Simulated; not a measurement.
# K2Cl6RhNa, PBEsol: a self-consistent calculation at fixed positions

Program: an electronic-structure code (development build), plane waves with its own PAW datasets. The cell is a known structure type with other elements put in, then strained and with its atoms displaced. It was generated, and needn't be a real material.

## Input

Lengths are in Å, energies in eV and positions fractional. Keys for the starting density, mixing and convergence are left out.

```yaml
crystal:
  lattice:
    - [0.038868, 4.886625, 4.868069]
    - [4.900066, 0.084485, 4.822452]
    - [4.886731, 4.827673, 0.09782]
  atoms:
    - { symbol: K, position: [0.265284, 0.259878, 0.229193] }
    - { symbol: K, position: [0.761261, 0.720803, 0.751485] }
    - { symbol: Cl, position: [0.758986, 0.254164, 0.206281] }
    - { symbol: Cl, position: [0.273638, 0.770967, 0.211372] }
    - { symbol: Cl, position: [0.233384, 0.788694, 0.761969] }
    - { symbol: Cl, position: [0.715636, 0.265505, 0.813503] }
    - { symbol: Cl, position: [0.224413, 0.226705, 0.781068] }
    - { symbol: Cl, position: [0.739533, 0.743127, 0.244383] }
    - { symbol: Rh, position: [0.011581, 0.988873, 0.997251] }
    - { symbol: Na, position: [0.489893, 0.495106, 0.494314] }
kpoints:
  mp_grid: { grid: [3, 3, 3], shift: [0.0, 0.5, 0.0] }
magnetization:
  spin_polarized: false
scf:
  occupations: { method: fermi_dirac }
  lower_state_search: "off"
hamiltonian:
  pseudopotentials: { kind: paw }
  xc: pbesol
basis:
  ecutwfc: 420
```

## Result

- Free energy: -17224.1566 eV per cell, -1722.4157 eV per atom (its zero depends on the PAW datasets)
- Energy extrapolated to zero smearing: -17224.1562 eV per cell
- Valence electrons: 86
- k-points at the start of the run: 14
- Spin: not polarised

Electrons near each atom are the smooth valence density's integral over a sphere (radii in Å: K 1.40, Cl 1.28, Rh 1.40, Na 1.40). The spheres may overlap, only waves up to 11 Å⁻¹ are summed, and the values aren't ionic charges.

| Atom | Electrons |
|---|---|
| K 1 | 7.82 |
| K 2 | 7.81 |
| Cl 3 | 6.29 |
| Cl 4 | 6.28 |
| Cl 5 | 6.41 |
| Cl 6 | 6.26 |
| Cl 7 | 6.37 |
| Cl 8 | 6.23 |
| Rh 9 | 16.73 |
| Na 10 | 8.56 |

Long-wave Fourier components of the smooth valence density, as its integral over the cell times exp(-iG·r), in electrons:

| h k l | d, Å | Re | Im |
|---|---|---|---|
| 1 1 1 | 5.660 | 11.2 | -1.03 |
| 1 0 0 | 5.601 | 5.75 | -1.44 |
| 0 1 0 | 5.529 | 6.77 | 0.53 |
| 0 0 1 | 5.508 | 14.5 | -0.23 |
| 0 1 1 | 4.874 | 18.5 | -1.39 |
| 1 0 1 | 4.813 | 18.5 | 2.47 |
| 1 1 0 | 4.795 | 18.6 | -3.30 |
| 2 1 1 | 3.449 | 21.6 | -0.74 |
| 1 2 1 | 3.436 | 21.4 | 0.31 |
| 1 1 2 | 3.433 | 22.9 | 4.14 |
| 1 -1 0 | 3.416 | 21.6 | -5.43 |
| 1 0 -1 | 3.400 | 20.7 | -2.66 |
| 0 1 -1 | 3.347 | 21.5 | -2.40 |
| 1 2 2 | 2.952 | 1.65 | -1.32 |

This state isn't known to be the ground state.
